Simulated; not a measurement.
# BaAg2Hf2, revPBE: a self-consistent calculation at fixed positions

Program: an electronic-structure code (development build), plane waves with its own PAW datasets. The cell is a known structure type with other elements put in, at an estimated volume, with no exact symmetry. It was generated, and needn't be a real material.

## Input

Lengths are in Å, energies in eV and positions fractional. Keys for the starting density, mixing and convergence are left out.

```yaml
crystal:
  lattice:
    - [-0.01478754, 4.73674948, -0.03302427]
    - [4.73947454, -0.01478754, -0.02906801]
    - [2.39663902, 2.39994317, -5.4640115]
  atoms:
    - { symbol: Ba, position: [0.010312, 0.022985, 0.989976] }
    - { symbol: Ag, position: [0.727609, 0.249728, 0.519156] }
    - { symbol: Ag, position: [0.268697, 0.755947, 0.475286] }
    - { symbol: Hf, position: [0.338961, 0.378204, 0.251932] }
    - { symbol: Hf, position: [0.627687, 0.621263, 0.739754] }
kpoints:
  mp_grid: { grid: [4, 4, 4], shift: [0.5, 0.5, 0.0] }
magnetization:
  spin_polarized: false
scf:
  occupations: { method: cold, width: 0.0419 }
  lower_state_search: "off"
hamiltonian:
  pseudopotentials: { kind: paw }
  xc: revpbe
basis:
  ecutwfc: 420
```

## Result

- Free energy: -52606.0880 eV per cell, -10521.2176 eV per atom (its zero depends on the PAW datasets)
- Energy extrapolated to zero smearing: -52606.0876 eV per cell
- Valence electrons: 100
- k-points at the start of the run: 32
- Spin: not polarised

Electrons near each atom are the smooth valence density's integral over a sphere (radii in Å: Ba 1.40, Ag 1.40, Hf 1.40). The spheres may overlap, only waves up to 11 Å⁻¹ are summed, and the values aren't ionic charges.

| Atom | Electrons |
|---|---|
| Ba 1 | 7.45 |
| Ag 2 | 18.33 |
| Ag 3 | 18.31 |
| Hf 4 | 24.03 |
| Hf 5 | 24.05 |

Long-wave Fourier components of the smooth valence density, as its integral over the cell times exp(-iG·r), in electrons:

| h k l | d, Å | Re | Im |
|---|---|---|---|
| 0 0 1 | 5.432 | -27.5 | -0.17 |
| 1 0 1 | 4.364 | -26.4 | -4.21 |
| 0 1 1 | 4.364 | -18.5 | -1.25 |
| 0 1 0 | 4.324 | -24.0 | -0.87 |
| 1 0 0 | 4.319 | -24.0 | -3.11 |
| 1 -1 0 | 3.361 | 13.7 | 3.33 |
| 1 1 1 | 3.339 | 13.7 | 4.04 |
| 1 0 2 | 2.897 | 29.3 | 3.91 |
| 0 1 2 | 2.895 | 22.9 | 1.24 |
| 1 1 2 | 2.869 | 28.0 | 0.57 |
| 0 1 -1 | 2.860 | 23.2 | -1.09 |
| 1 -1 1 | 2.860 | 30.7 | 2.02 |
| 1 0 -1 | 2.857 | 36.4 | 1.69 |
| 1 -1 -1 | 2.857 | 20.5 | -0.13 |

This state isn't known to be the ground state.
